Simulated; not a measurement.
# As4Fe5Ti4, a composed functional: a self-consistent calculation at fixed positions

Program: an electronic-structure code (development build), plane waves with its own PAW datasets. The cell is a known structure type with other elements put in, at an estimated volume. It was generated, and needn't be a real material.

## Input

Lengths are in Å, energies in eV and positions fractional. Keys for the starting density, mixing and convergence are left out.

```yaml
crystal:
  lattice:
    - [0.0, 0.0, 3.62918564]
    - [5.00546447, -5.00546447, 1.81459232]
    - [5.00546447, 5.00546447, -1.81459232]
  atoms:
    - { symbol: As, position: [0.24482, 0.82177, 0.31141] }
    - { symbol: As, position: [0.06659, 0.68859, 0.82177] }
    - { symbol: As, position: [0.75518, 0.17823, 0.68859] }
    - { symbol: As, position: [0.93341, 0.31141, 0.17823] }
    - { symbol: Fe, position: [0.38055, 0.92917, 0.69027] }
    - { symbol: Fe, position: [0.30972, 0.30973, 0.92917] }
    - { symbol: Fe, position: [0.61945, 0.07083, 0.30973] }
    - { symbol: Fe, position: [0.69028, 0.69027, 0.07083] }
    - { symbol: Ti, position: [0.11028, 0.29519, 0.51575] }
    - { symbol: Ti, position: [0.40547, 0.48425, 0.29519] }
    - { symbol: Ti, position: [0.88972, 0.70481, 0.48425] }
    - { symbol: Ti, position: [0.59453, 0.51575, 0.70481] }
    - { symbol: Fe, position: [0.0, 0.0, 0.0] }
kpoints:
  mp_grid: { grid: [5, 3, 3], shift: [0.5, 0.0, 0.0] }
magnetization:
  spin_polarized: false
scf:
  occupations: { method: fermi_dirac }
  lower_state_search: "off"
hamiltonian:
  pseudopotentials: { kind: paw }
  xc: { exchange: { b88: 0.65, rpbe: 0.35 }, correlation: lyp }
basis:
  ecutwfc: 420
```

## Result

- Free energy: -51915.1781 eV per cell, -3993.4752 eV per atom (its zero depends on the PAW datasets)
- Energy extrapolated to zero smearing: -51914.7808 eV per cell
- Valence electrons: 188
- k-points at the start of the run: 23
- Spin: not polarised

Electrons near each atom are the smooth valence density's integral over a sphere (radii in Å: As 1.40, Fe 1.40, Ti 1.40). The spheres may overlap, only waves up to 11 Å⁻¹ are summed, and the values aren't ionic charges.

| Atom | Electrons |
|---|---|
| As 1 | 14.68 |
| As 2 | 14.68 |
| As 3 | 14.68 |
| As 4 | 14.68 |
| Fe 5 | 15.64 |
| Fe 6 | 15.64 |
| Fe 7 | 15.64 |
| Fe 8 | 15.64 |
| Ti 9 | 11.53 |
| Ti 10 | 11.53 |
| Ti 11 | 11.53 |
| Ti 12 | 11.53 |
| Fe 13 | 15.59 |

Long-wave Fourier components of the smooth valence density, as its integral over the cell times exp(-iG·r), in electrons:

| h k l | d, Å | Re | Im |
|---|---|---|---|
| 0 1 0 | 7.079 | 4.98 | 0.00 |
| 0 0 1 | 7.079 | 4.98 | 0.00 |
| 0 1 -1 | 5.005 | -1.83 | 0.00 |
| 0 1 1 | 5.005 | -1.83 | 0.00 |
| 0 2 0 | 3.539 | -17.4 | 0.00 |
| 0 0 2 | 3.539 | -17.4 | 0.00 |
| 1 0 0 | 3.412 | 4.93 | 0.00 |
| 1 0 -1 | 3.412 | 4.93 | 0.00 |
| 1 1 0 | 3.412 | 4.93 | 0.00 |
| 1 1 -1 | 3.412 | 4.93 | 0.00 |
| 0 2 -1 | 3.166 | -8.54 | 0.00 |
| 0 1 -2 | 3.166 | 4.06 | 0.00 |
| 0 2 1 | 3.166 | 4.06 | 0.00 |
| 0 1 2 | 3.166 | -8.54 | 0.00 |

This state isn't known to be the ground state.
